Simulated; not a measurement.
# Lu2I2O2, a composed functional: a self-consistent calculation at fixed positions

Program: an electronic-structure code (development build), plane waves with its own PAW datasets. The cell is strained, with displaced atoms. It was generated, and needn't be a real material.

## Input

Lengths are in Å, energies in eV and positions fractional. Keys for the starting density, mixing and convergence are left out.

```yaml
crystal:
  lattice:
    - [3.70954, 0.161707, -0.043035]
    - [0.161707, 3.726887, -0.026022]
    - [-0.102489, -0.061971, 9.123953]
  atoms:
    - { symbol: Lu, position: [0.734968, 0.744423, 0.387635] }
    - { symbol: Lu, position: [0.253917, 0.250537, 0.609289] }
    - { symbol: I, position: [0.214706, 0.236488, 0.17661] }
    - { symbol: I, position: [0.776622, 0.728105, 0.822578] }
    - { symbol: O, position: [0.724968, 0.273838, 0.501537] }
    - { symbol: O, position: [0.260959, 0.774434, 0.500274] }
kpoints:
  mp_grid: { grid: [5, 5, 2], shift: [0.0, 0.5, 0.5] }
magnetization:
  spin_polarized: false
scf:
  occupations: { method: fermi_dirac }
  lower_state_search: "off"
hamiltonian:
  pseudopotentials: { kind: paw }
  xc: { exchange: r2scan, correlation: pbesol }
basis:
  ecutwfc: 500
```

## Result

- Free energy: -45738.2870 eV per cell, -7623.0478 eV per atom (its zero depends on the PAW datasets)
- Energy extrapolated to zero smearing: -45738.2870 eV per cell
- Valence electrons: 96
- k-points at the start of the run: 25
- Spin: not polarised

Electrons near each atom are the smooth valence density's integral over a sphere (radii in Å: Lu 1.40, I 1.40, O 0.95). The spheres may overlap, only waves up to 11 Å⁻¹ are summed, and the values aren't ionic charges.

| Atom | Electrons |
|---|---|
| Lu 1 | 23.25 |
| Lu 2 | 23.32 |
| I 3 | 15.20 |
| I 4 | 15.20 |
| O 5 | 5.95 |
| O 6 | 5.95 |

Long-wave Fourier components of the smooth valence density, as its integral over the cell times exp(-iG·r), in electrons:

| h k l | d, Å | Re | Im |
|---|---|---|---|
| 0 0 1 | 9.122 | -33.9 | -0.23 |
| 0 0 2 | 4.561 | 1.99 | -0.06 |
| 0 1 0 | 3.716 | -1.35 | -0.09 |
| 1 0 0 | 3.698 | 1.19 | -0.01 |
| 0 1 -1 | 3.456 | -3.23 | 2.09 |
| 1 0 -1 | 3.454 | 1.11 | 0.05 |
| 0 1 1 | 3.427 | 3.78 | -1.73 |
| 1 0 1 | 3.401 | 8.36 | 0.64 |
| 0 0 3 | 3.041 | -12.1 | 0.52 |
| 1 0 -2 | 2.904 | 44.7 | 0.74 |
| 0 1 -2 | 2.898 | 49.0 | 1.53 |
| 0 1 2 | 2.864 | -48.1 | -2.88 |
| 1 0 2 | 2.842 | -51.3 | -2.39 |
| 1 1 0 | 2.743 | -42.1 | -5.10 |

This state isn't known to be the ground state.
